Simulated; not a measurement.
# Ba2O4Cl2Bi2, a composed functional: a self-consistent calculation at fixed positions

Program: an electronic-structure code (development build), plane waves with its own PAW datasets. The cell is a known structure type with other elements put in, at an estimated volume. It was generated, and needn't be a real material.

## Input

Lengths are in Å, energies in eV and positions fractional. Keys for the starting density, mixing and convergence are left out.

```yaml
crystal:
  lattice:
    - [6.004461, 0.0, 0.0]
    - [3.00223, -6.566513, 0.0]
    - [0.0, 0.0, -5.660557]
  atoms:
    - { symbol: Ba, position: [0.8711, 0.2578, 0.75] }
    - { symbol: Ba, position: [0.1289, 0.7422, 0.25] }
    - { symbol: O, position: [0.2839, 0.0, 0.0] }
    - { symbol: O, position: [0.7161, 0.0, 0.5] }
    - { symbol: O, position: [0.7161, 0.0, 0.0] }
    - { symbol: O, position: [0.2839, 0.0, 0.5] }
    - { symbol: Cl, position: [0.2468, 0.5064, 0.75] }
    - { symbol: Cl, position: [0.7532, 0.4936, 0.25] }
    - { symbol: Bi, position: [0.5694, 0.8612, 0.75] }
    - { symbol: Bi, position: [0.4306, 0.1388, 0.25] }
kpoints:
  mp_grid: { grid: [4, 3, 3], shift: [0.0, 0.0, 0.5] }
magnetization:
  spin_polarized: false
scf:
  occupations: { method: fermi_dirac }
  lower_state_search: "off"
hamiltonian:
  pseudopotentials: { kind: paw }
  xc: { exchange: { b88: 0.61, rpw86: 0.39 }, correlation: pbe }
basis:
  ecutwfc: 420
```

## Result

- Free energy: -41352.9375 eV per cell, -4135.2937 eV per atom (its zero depends on the PAW datasets)
- Energy extrapolated to zero smearing: -41352.9375 eV per cell
- Valence electrons: 88
- k-points at the start of the run: 14
- Spin: not polarised

Electrons near each atom are the smooth valence density's integral over a sphere (radii in Å: Ba 1.40, O 0.95, Cl 1.28, Bi 1.40). The spheres may overlap, only waves up to 11 Å⁻¹ are summed, and the values aren't ionic charges.

| Atom | Electrons |
|---|---|
| Ba 1 | 7.33 |
| Ba 2 | 7.33 |
| O 3 | 5.71 |
| O 4 | 5.71 |
| O 5 | 5.71 |
| O 6 | 5.71 |
| Cl 7 | 6.22 |
| Cl 8 | 6.22 |
| Bi 9 | 13.02 |
| Bi 10 | 13.02 |

Long-wave Fourier components of the smooth valence density, as its integral over the cell times exp(-iG·r), in electrons:

| h k l | d, Å | Re | Im |
|---|---|---|---|
| 0 1 0 | 6.566 | 26.3 | 0.00 |
| 1 0 0 | 5.461 | -16.5 | 0.00 |
| 1 1 0 | 5.461 | -16.5 | 0.00 |
| 0 1 1 | 4.287 | -5.33 | 0.00 |
| 0 1 -1 | 4.287 | 5.33 | 0.00 |
| 1 0 1 | 3.930 | -6.26 | 0.00 |
| 1 0 -1 | 3.930 | 6.26 | 0.00 |
| 1 1 1 | 3.930 | 6.26 | 0.00 |
| 1 1 -1 | 3.930 | -6.26 | 0.00 |
| 1 2 0 | 3.537 | -15.9 | 0.00 |
| 1 -1 0 | 3.537 | -15.9 | 0.00 |
| 0 2 0 | 3.283 | 16.0 | 0.00 |
| 2 1 0 | 3.002 | 13.2 | 0.00 |
| 1 2 1 | 3.000 | 26.8 | 0.00 |

This state isn't known to be the ground state.
